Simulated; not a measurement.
# B2O6Li2Cd2, PBE: a self-consistent calculation at fixed positions

Program: an electronic-structure code (development build), plane waves with its own PAW datasets. The cell is strained, with displaced atoms. It was generated, and needn't be a real material.

## Input

Lengths are in Å, energies in eV and positions fractional. Keys for the starting density, mixing and convergence are left out.

```yaml
crystal:
  lattice:
    - [2.037113, 4.133429, 2.709886]
    - [6.290228, -0.01752, 0.01077]
    - [-0.043583, 0.12778, -5.40449]
  atoms:
    - { symbol: B, position: [0.185051, 0.725159, 0.931762] }
    - { symbol: B, position: [0.818833, 0.268834, 0.088221] }
    - { symbol: O, position: [0.372475, 0.813958, 0.863464] }
    - { symbol: O, position: [0.650719, 0.184713, 0.148407] }
    - { symbol: O, position: [0.26265, 0.710632, 0.222943] }
    - { symbol: O, position: [0.724371, 0.305592, 0.779949] }
    - { symbol: Li, position: [0.435126, 0.337307, 0.369019] }
    - { symbol: Li, position: [0.580108, 0.65502, 0.65677] }
    - { symbol: Cd, position: [0.145457, 0.245536, 0.715858] }
    - { symbol: Cd, position: [0.812613, 0.7668, 0.243132] }
    - { symbol: O, position: [0.036711, 0.333059, 0.285546] }
    - { symbol: O, position: [0.949133, 0.685868, 0.71416] }
kpoints:
  mp_grid: { grid: [4, 3, 4], shift: [0.0, 0.5, 0.0] }
magnetization:
  spin_polarized: false
scf:
  occupations: { method: fermi_dirac }
  lower_state_search: "off"
hamiltonian:
  pseudopotentials: { kind: paw }
  xc: pbe
basis:
  ecutwfc: 420
```

## Result

- Free energy: -20642.7629 eV per cell, -1720.2302 eV per atom (its zero depends on the PAW datasets)
- Energy extrapolated to zero smearing: -20642.7629 eV per cell
- Valence electrons: 88
- k-points at the start of the run: 26
- Spin: not polarised

Electrons near each atom are the smooth valence density's integral over a sphere (radii in Å: B 1.15, O 0.95, Li 1.40, Cd 1.40). The spheres may overlap, only waves up to 11 Å⁻¹ are summed, and the values aren't ionic charges.

| Atom | Electrons |
|---|---|
| B 1 | 4.89 |
| B 2 | 5.22 |
| O 3 | 5.76 |
| O 4 | 5.84 |
| O 5 | 5.79 |
| O 6 | 5.76 |
| Li 7 | 3.39 |
| Li 8 | 3.55 |
| Cd 9 | 18.61 |
| Cd 10 | 18.65 |
| O 11 | 5.90 |
| O 12 | 5.86 |

Long-wave Fourier components of the smooth valence density, as its integral over the cell times exp(-iG·r), in electrons:

| h k l | d, Å | Re | Im |
|---|---|---|---|
| 0 1 0 | 5.677 | -4.83 | 0.35 |
| 0 0 1 | 4.593 | 4.03 | -0.59 |
| 1 0 -1 | 4.500 | -25.6 | 0.97 |
| 1 1 0 | 4.404 | -14.9 | -2.82 |
| 1 0 0 | 4.202 | 15.4 | 3.21 |
| 1 1 -1 | 4.044 | -10.8 | 0.56 |
| 0 1 1 | 4.029 | 23.8 | 3.01 |
| 0 1 -1 | 3.240 | -14.1 | 5.40 |
| 1 -1 -1 | 3.167 | -10.2 | -0.97 |
| 1 2 0 | 3.035 | -13.5 | -1.04 |
| 1 -1 0 | 2.842 | 6.02 | 3.52 |
| 0 2 0 | 2.838 | -47.6 | 3.14 |
| 1 2 -1 | 2.722 | 11.4 | -0.81 |
| 1 1 1 | 2.704 | 25.0 | 2.29 |

This state isn't known to be the ground state.
